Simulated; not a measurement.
# Ba2Pd2Br2, PBE: a self-consistent calculation at fixed positions

Program: an electronic-structure code (development build), plane waves with its own PAW datasets. The cell is a known structure type with other elements put in, at an estimated volume. It was generated, and needn't be a real material.

## Input

Lengths are in Å, energies in eV and positions fractional. Keys for the starting density, mixing and convergence are left out.

```yaml
crystal:
  lattice:
    - [4.772017, 0.0, 0.0]
    - [0.0, 4.772017, 0.0]
    - [0.0, 0.0, 7.766552]
  atoms:
    - { symbol: Ba, position: [0.0, 0.5, 0.175] }
    - { symbol: Ba, position: [0.5, 0.0, 0.825] }
    - { symbol: Pd, position: [0.0, 0.0, 0.0] }
    - { symbol: Pd, position: [0.5, 0.5, 0.0] }
    - { symbol: Br, position: [0.0, 0.5, 0.67] }
    - { symbol: Br, position: [0.5, 0.0, 0.33] }
kpoints:
  mp_grid: { grid: [4, 4, 3], shift: [0.0, 0.0, 0.5] }
magnetization:
  spin_polarized: false
scf:
  occupations: { method: cold, width: 0.1846 }
  lower_state_search: "off"
hamiltonian:
  pseudopotentials: { kind: paw }
  xc: pbe
basis:
  ecutwfc: 420
```

## Result

- Free energy: -31414.3936 eV per cell, -5235.7323 eV per atom (its zero depends on the PAW datasets)
- Energy extrapolated to zero smearing: -31414.3915 eV per cell
- Valence electrons: 70
- k-points at the start of the run: 12
- Spin: not polarised

Electrons near each atom are the smooth valence density's integral over a sphere (radii in Å: Ba 1.40, Pd 1.40, Br 1.40). The spheres may overlap, only waves up to 11 Å⁻¹ are summed, and the values aren't ionic charges.

| Atom | Electrons |
|---|---|
| Ba 1 | 7.56 |
| Ba 2 | 7.56 |
| Pd 3 | 17.41 |
| Pd 4 | 17.41 |
| Br 5 | 6.04 |
| Br 6 | 6.04 |

Long-wave Fourier components of the smooth valence density, as its integral over the cell times exp(-iG·r), in electrons:

| h k l | d, Å | Re | Im |
|---|---|---|---|
| 0 0 1 | 7.767 | 35.1 | 0.00 |
| 0 1 1 | 4.066 | 0.00 | 1.69 |
| 0 1 -1 | 4.066 | 0.00 | -1.69 |
| 1 0 1 | 4.066 | 0.00 | -1.69 |
| 1 0 -1 | 4.066 | 0.00 | 1.69 |
| 0 0 2 | 3.883 | 17.3 | 0.00 |
| 1 1 0 | 3.374 | 10.2 | 0.00 |
| 1 -1 0 | 3.374 | 10.2 | 0.00 |
| 1 1 1 | 3.095 | 23.6 | 0.00 |
| 1 1 -1 | 3.095 | 23.6 | 0.00 |
| 1 -1 1 | 3.095 | 23.6 | 0.00 |
| 1 -1 -1 | 3.095 | 23.6 | 0.00 |
| 0 1 2 | 3.012 | 0.00 | 10.5 |
| 0 1 -2 | 3.012 | 0.00 | -10.5 |

This state isn't known to be the ground state.
